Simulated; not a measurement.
# O, a composed functional: a self-consistent calculation at fixed positions

Program: an electronic-structure code (development build), plane waves with its own PAW datasets. The system is an isolated atom, molecule or cluster in a periodic box.

## Input

Lengths are in Å, energies in eV and positions fractional. Keys for the starting density, mixing and convergence are left out.

```yaml
crystal:
  lattice:
    - [7.267322, 0.0, 0.0]
    - [0.0, 7.388905, 0.0]
    - [0.0, 0.0, 7.869563]
  atoms:
    - { symbol: O, position: [0.5, 0.5, 0.5], spin: 2.0 }
kpoints:
  mp_grid: { grid: [1, 1, 1], shift: [0.0, 0.0, 0.0] }
magnetization:
  spin_polarized: true
scf:
  occupations: { method: gaussian, width: 0.0767 }
hamiltonian:
  pseudopotentials: { kind: paw }
  xc: { exchange: r2scan, correlation: pbe }
basis:
  ecutwfc: 500
```

## Result

- Free energy: -563.0915 eV per cell, -563.0915 eV per atom (its zero depends on the PAW datasets)
- Energy extrapolated to zero smearing: -563.0915 eV per cell
- Valence electrons: 6
- k-points at the start of the run: 1 (the crystal's symmetry wasn't imposed)
- Spin: collinear
- Total spin moment of the cell: about 2.0 μB

Electrons near each atom are the smooth valence density's integral over a sphere (radii in Å: O 0.95). The spheres may overlap, only waves up to 11 Å⁻¹ are summed, and the values aren't ionic charges. The spin moments are the program's own, from other spheres that don't overlap.

| Atom | Electrons | Spin moment, μB |
|---|---|---|
| O 1 | 5.05 | 2.00 |

Long-wave Fourier components of the smooth valence density, as its integral over the cell times exp(-iG·r), in electrons:

| h k l | d, Å | Re | Im |
|---|---|---|---|
| 0 0 1 | 7.870 | -5.67 | 0.00 |
| 0 1 0 | 7.389 | -5.64 | 0.00 |
| 1 0 0 | 7.267 | -5.63 | 0.00 |
| 0 1 1 | 5.387 | 5.39 | 0.00 |
| 0 1 -1 | 5.387 | 5.28 | 0.00 |
| 1 0 1 | 5.339 | 5.38 | 0.00 |
| 1 0 -1 | 5.339 | 5.27 | 0.00 |
| 1 1 0 | 5.181 | 5.26 | 0.00 |
| 1 -1 0 | 5.181 | 5.35 | 0.00 |
| 1 1 1 | 4.327 | -5.09 | 0.00 |
| 1 1 -1 | 4.327 | -4.89 | 0.00 |
| 1 -1 1 | 4.327 | -5.07 | 0.00 |
| 1 -1 -1 | 4.327 | -5.07 | 0.00 |
| 0 0 2 | 3.935 | 4.81 | 0.00 |

This state isn't known to be the ground state.
